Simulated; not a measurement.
# Pd2NdSi2, r2SCAN: a self-consistent calculation at fixed positions

Program: an electronic-structure code (development build), plane waves with its own PAW datasets. The cell is strained, with displaced atoms. It was generated, and needn't be a real material.

## Input

Lengths are in Å, energies in eV and positions fractional. Keys for the starting density, mixing and convergence are left out.

```yaml
crystal:
  lattice:
    - [-0.001122, 4.141081, 0.001742]
    - [4.150967, -0.001122, -0.015254]
    - [2.092871, 2.06793, -4.893781]
  atoms:
    - { symbol: Pd, position: [0.719239, 0.287626, 0.492057], spin: 1.0 }
    - { symbol: Pd, position: [0.247429, 0.740866, 0.485839], spin: 1.0 }
    - { symbol: Nd, position: [0.895374, 0.04583, 0.009259], spin: 3.0 }
    - { symbol: Si, position: [0.430847, 0.331521, 0.245635] }
    - { symbol: Si, position: [0.600375, 0.579901, 0.751848] }
kpoints:
  mp_grid: { grid: [5, 5, 4], shift: [0.0, 0.0, 0.5] }
magnetization:
  spin_polarized: true
scf:
  occupations: { method: fermi_dirac, width: 0.0273 }
hamiltonian:
  pseudopotentials: { kind: paw }
  xc: r2scan
basis:
  ecutwfc: 500
```

## Result

- Free energy: -22597.1287 eV per cell, -4519.4257 eV per atom (its zero depends on the PAW datasets)
- Energy extrapolated to zero smearing: -22597.1243 eV per cell
- Valence electrons: 58
- k-points at the start of the run: 50
- Spin: collinear
- Total spin moment of the cell: about 3.4 μB

Electrons near each atom are the smooth valence density's integral over a sphere (radii in Å: Pd 1.40, Nd 1.40, Si 1.40). The spheres may overlap, only waves up to 11 Å⁻¹ are summed, and the values aren't ionic charges. The spin moments are the program's own, from other spheres that don't overlap.

| Atom | Electrons | Spin moment, μB |
|---|---|---|
| Pd 1 | 17.86 | 0.03 |
| Pd 2 | 17.73 | 0.04 |
| Nd 3 | 11.72 | 2.99 |
| Si 4 | 4.25 | 0.01 |
| Si 5 | 3.94 | 0.01 |

Long-wave Fourier components of the smooth valence density, as its integral over the cell times exp(-iG·r), in electrons:

| h k l | d, Å | Re | Im |
|---|---|---|---|
| 0 0 1 | 4.887 | -19.9 | -2.71 |
| 0 1 1 | 3.831 | 9.96 | -3.81 |
| 1 0 0 | 3.814 | 1.06 | 5.30 |
| 1 0 1 | 3.812 | 6.91 | 5.35 |
| 0 1 0 | 3.811 | 1.59 | -2.83 |
| 1 -1 0 | 2.932 | -16.5 | -0.06 |
| 1 1 1 | 2.931 | -14.8 | 0.39 |
| 0 1 2 | 2.572 | 1.82 | -2.01 |
| 1 0 -1 | 2.562 | 6.65 | 3.41 |
| 1 0 2 | 2.559 | 4.46 | 2.36 |
| 0 1 -1 | 2.554 | 8.31 | -1.38 |
| 1 -1 -1 | 2.521 | 22.0 | 6.49 |
| 1 1 2 | 2.519 | 24.2 | 4.22 |
| 1 1 0 | 2.508 | 24.7 | 2.15 |

This state isn't known to be the ground state. An open f shell has many self-consistent states, and a run often ends in a higher one.
